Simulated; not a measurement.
# V2O2Cl2, PBE +U: a self-consistent calculation at fixed positions

Program: an electronic-structure code (development build), plane waves with its own PAW datasets. The cell is a slab in vacuum. It was generated, and needn't be a real material.

## Input

Lengths are in Å, energies in eV and positions fractional. Keys for the starting density, mixing and convergence are left out.

```yaml
crystal:
  lattice:
    - [7.745542, 0.0, 0.0]
    - [-0.060316, -3.524883, 0.0]
    - [0.0, 0.0, 18.9177969]
  atoms:
    - { symbol: V, position: [0.078257, 0.514605, 0.44931236] }
    - { symbol: V, position: [0.942926, 0.007855, 0.54665255] }
    - { symbol: O, position: [0.946222, 0.008672, 0.45260905] }
    - { symbol: O, position: [0.065289, 0.492829, 0.5452158] }
    - { symbol: Cl, position: [0.317213, 0.992024, 0.45060979] }
    - { symbol: Cl, position: [0.71455, 0.473864, 0.55068764] }
kpoints:
  mp_grid: { grid: [3, 5, 1], shift: [0.5, 0.0, 0.0] }
magnetization:
  spin_polarized: true
scf:
  occupations: { method: fermi_dirac, width: 0.0714 }
hamiltonian:
  pseudopotentials: { kind: paw }
  xc: pbe
  hubbard:
    projectors: all-electron-ortho-atomic
    sites: [{ species: V, l: d, u_eff: 2.46 }]
efield:
  axis: 3
  dipole_correction: true
  amplitude: 0.267
basis:
  ecutwfc: 420
```

## Result

- Free energy: -9118.9075 eV per cell, -1519.8179 eV per atom (its zero depends on the PAW datasets)
- Energy extrapolated to zero smearing: -9118.9074 eV per cell
- Valence electrons: 52
- k-points at the start of the run: 8
- Spin: collinear
- Total spin moment of the cell: about 4.0 μB

Electrons near each atom are the smooth valence density's integral over a sphere (radii in Å: V 1.40, O 0.95, Cl 1.28). The spheres may overlap, only waves up to 11 Å⁻¹ are summed, and the values aren't ionic charges. The spin moments are the program's own, from other spheres that don't overlap.

| Atom | Electrons | Spin moment, μB |
|---|---|---|
| V 1 | 12.51 | 1.50 |
| V 2 | 12.73 | 1.39 |
| O 3 | 5.75 | -0.07 |
| O 4 | 5.74 | -0.09 |
| Cl 5 | 6.20 | -0.02 |
| Cl 6 | 6.22 | -0.02 |

Long-wave Fourier components of the smooth valence density, as its integral over the cell times exp(-iG·r), in electrons:

| h k l | d, Å | Re | Im |
|---|---|---|---|
| 0 0 1 | 18.918 | -48.9 | -0.37 |
| 0 0 2 | 9.459 | 40.5 | 0.61 |
| 1 0 0 | 7.744 | 28.0 | -1.41 |
| 1 0 1 | 7.167 | -31.9 | 1.49 |
| 1 0 -1 | 7.167 | -21.2 | 1.15 |
| 0 0 3 | 6.306 | -28.4 | -0.65 |
| 1 0 2 | 5.992 | 32.0 | -1.43 |
| 1 0 -2 | 5.992 | 12.9 | -0.73 |
| 1 0 3 | 4.890 | -28.5 | 1.28 |
| 1 0 -3 | 4.890 | -4.23 | 0.16 |
| 0 0 4 | 4.729 | 14.8 | 0.47 |
| 1 0 4 | 4.036 | 21.9 | -1.09 |
| 1 0 -4 | 4.036 | -3.54 | 0.49 |
| 2 0 0 | 3.872 | 12.4 | -0.69 |

This state isn't known to be the ground state.
